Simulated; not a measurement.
# Sr2MoAlO6, PBE: a self-consistent calculation at fixed positions

Program: an electronic-structure code (development build), plane waves with its own PAW datasets. The cell is a known structure type with other elements put in, at an estimated volume. It was generated, and needn't be a real material.

## Input

Lengths are in Å, energies in eV and positions fractional. Keys for the starting density, mixing and convergence are left out.

```yaml
crystal:
  lattice:
    - [-0.00146807, 5.60192384, 0.0]
    - [5.60058702, 0.0, 0.0]
    - [2.80025262, 2.79942872, -3.98445944]
  atoms:
    - { symbol: Sr, position: [0.25154, 0.7515, 0.4998] }
    - { symbol: Sr, position: [0.74846, 0.2485, 0.5002] }
    - { symbol: Mo, position: [0.0, 0.0, 0.0] }
    - { symbol: Al, position: [0.5, 0.5, 0.0] }
    - { symbol: O, position: [0.23148, 0.2408, 0.50606] }
    - { symbol: O, position: [0.76852, 0.7592, 0.49394] }
    - { symbol: O, position: [0.2188, 0.25862, 0.01536] }
    - { symbol: O, position: [0.7812, 0.74138, 0.98464] }
    - { symbol: O, position: [0.26686, 0.77728, 0.0164] }
    - { symbol: O, position: [0.73314, 0.22272, 0.9836] }
kpoints:
  mp_grid: { grid: [4, 4, 5], shift: [0.5, 0.5, 0.5] }
magnetization:
  spin_polarized: false
scf:
  occupations: { method: fermi_dirac }
hamiltonian:
  pseudopotentials: { kind: paw }
  xc: pbe
basis:
  ecutwfc: 420
```

## Result

- Free energy: -15997.9674 eV per cell, -1599.7967 eV per atom (its zero depends on the PAW datasets)
- Energy extrapolated to zero smearing: -15997.8863 eV per cell
- Valence electrons: 73
- k-points at the start of the run: 40
- Spin: not polarised

Electrons near each atom are the smooth valence density's integral over a sphere (radii in Å: Sr 1.40, Mo 1.40, Al 1.40, O 0.95). The spheres may overlap, only waves up to 11 Å⁻¹ are summed, and the values aren't ionic charges.

| Atom | Electrons |
|---|---|
| Sr 1 | 8.05 |
| Sr 2 | 8.05 |
| Mo 3 | 13.49 |
| Al 4 | 2.76 |
| O 5 | 5.72 |
| O 6 | 5.72 |
| O 7 | 5.73 |
| O 8 | 5.73 |
| O 9 | 5.73 |
| O 10 | 5.73 |

Long-wave Fourier components of the smooth valence density, as its integral over the cell times exp(-iG·r), in electrons:

| h k l | d, Å | Re | Im |
|---|---|---|---|
| 1 0 0 | 4.584 | 11.1 | 0.00 |
| 0 1 1 | 4.582 | 9.99 | 0.00 |
| 1 0 1 | 4.582 | 7.08 | 0.00 |
| 0 1 0 | 4.582 | 11.0 | 0.00 |
| 0 0 1 | 3.985 | 8.50 | 0.00 |
| 1 -1 0 | 3.961 | 8.26 | 0.00 |
| 1 1 1 | 3.960 | 7.74 | 0.00 |
| 1 -1 -1 | 2.810 | 6.81 | 0.00 |
| 1 1 0 | 2.809 | 7.04 | 0.00 |
| 1 -1 1 | 2.809 | 7.10 | 0.00 |
| 1 1 2 | 2.809 | 6.26 | 0.00 |
| 2 0 1 | 2.801 | 7.81 | 0.00 |
| 0 2 1 | 2.800 | 8.15 | 0.00 |
| 1 0 -1 | 2.401 | 6.78 | 0.00 |

This state isn't known to be the ground state.
